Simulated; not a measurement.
# Ca2IP, r2SCAN with spin-orbit coupling: a self-consistent calculation at fixed positions

Program: an electronic-structure code (development build), plane waves with its own PAW datasets. The cell matches entry 1538036 of the Crystallography Open Database, at 1.048 times its volume per atom.

## Input

Lengths are in Å, energies in eV and positions fractional. Keys for the starting density, mixing and convergence are left out.

```yaml
crystal:
  lattice:
    - [4.377411, 0.0, 0.0]
    - [-2.188705, 3.79095, 0.0]
    - [-2.188705, 1.26365, 7.512358]
  atoms:
    - { symbol: Ca, position: [0.2297, 0.7703, 0.6891] }
    - { symbol: Ca, position: [0.7703, 0.2297, 0.3109] }
    - { symbol: I, position: [0.0, 0.0, 0.0] }
    - { symbol: P, position: [0.5, 0.5, 0.5] }
kpoints:
  mp_grid: { grid: [5, 5, 3], shift: [0.5, 0.5, 0.0] }
magnetization:
  noncollinear: true
  spin_orbit: true
scf:
  occupations: { method: fermi_dirac }
hamiltonian:
  pseudopotentials: { kind: paw_fr }
  xc: r2scan
basis:
  ecutwfc: 500
```

## Result

- Free energy: -11923.6374 eV per cell, -2980.9094 eV per atom (its zero depends on the PAW datasets)
- Energy extrapolated to zero smearing: -11923.6374 eV per cell
- Valence electrons: 42
- k-points at the start of the run: 24
- Spin: spinor wavefunctions, with every site's spin moment under 0.01 μB

Electrons near each atom are the smooth valence density's integral over a sphere (radii in Å: Ca 1.40, I 1.40, P 1.39). The spheres may overlap, only waves up to 11 Å⁻¹ are summed, and the values aren't ionic charges.

| Atom | Electrons |
|---|---|
| Ca 1 | 8.38 |
| Ca 2 | 8.38 |
| I 3 | 15.15 |
| P 4 | 4.54 |

Long-wave Fourier components of the smooth valence density, as its integral over the cell times exp(-iG·r), in electrons:

| h k l | d, Å | Re | Im |
|---|---|---|---|
| 0 0 1 | 7.512 | 4.36 | 0.00 |
| 0 0 2 | 3.756 | 5.43 | 0.00 |
| 1 -1 -1 | 3.738 | 10.8 | 0.00 |
| 0 1 0 | 3.738 | 10.8 | 0.00 |
| 1 0 0 | 3.738 | 10.8 | 0.00 |
| 0 1 1 | 3.593 | 1.99 | 0.00 |
| 1 0 -1 | 3.593 | 1.99 | 0.00 |
| 1 -1 0 | 3.593 | 1.99 | 0.00 |
| 0 1 -1 | 3.145 | 22.7 | 0.00 |
| 1 0 1 | 3.145 | 22.7 | 0.00 |
| 1 -1 -2 | 3.145 | 22.7 | 0.00 |
| 0 1 2 | 2.901 | 14.7 | 0.00 |
| 1 0 -2 | 2.901 | 14.7 | 0.00 |
| 1 -1 1 | 2.901 | 14.7 | 0.00 |

This state isn't known to be the ground state.
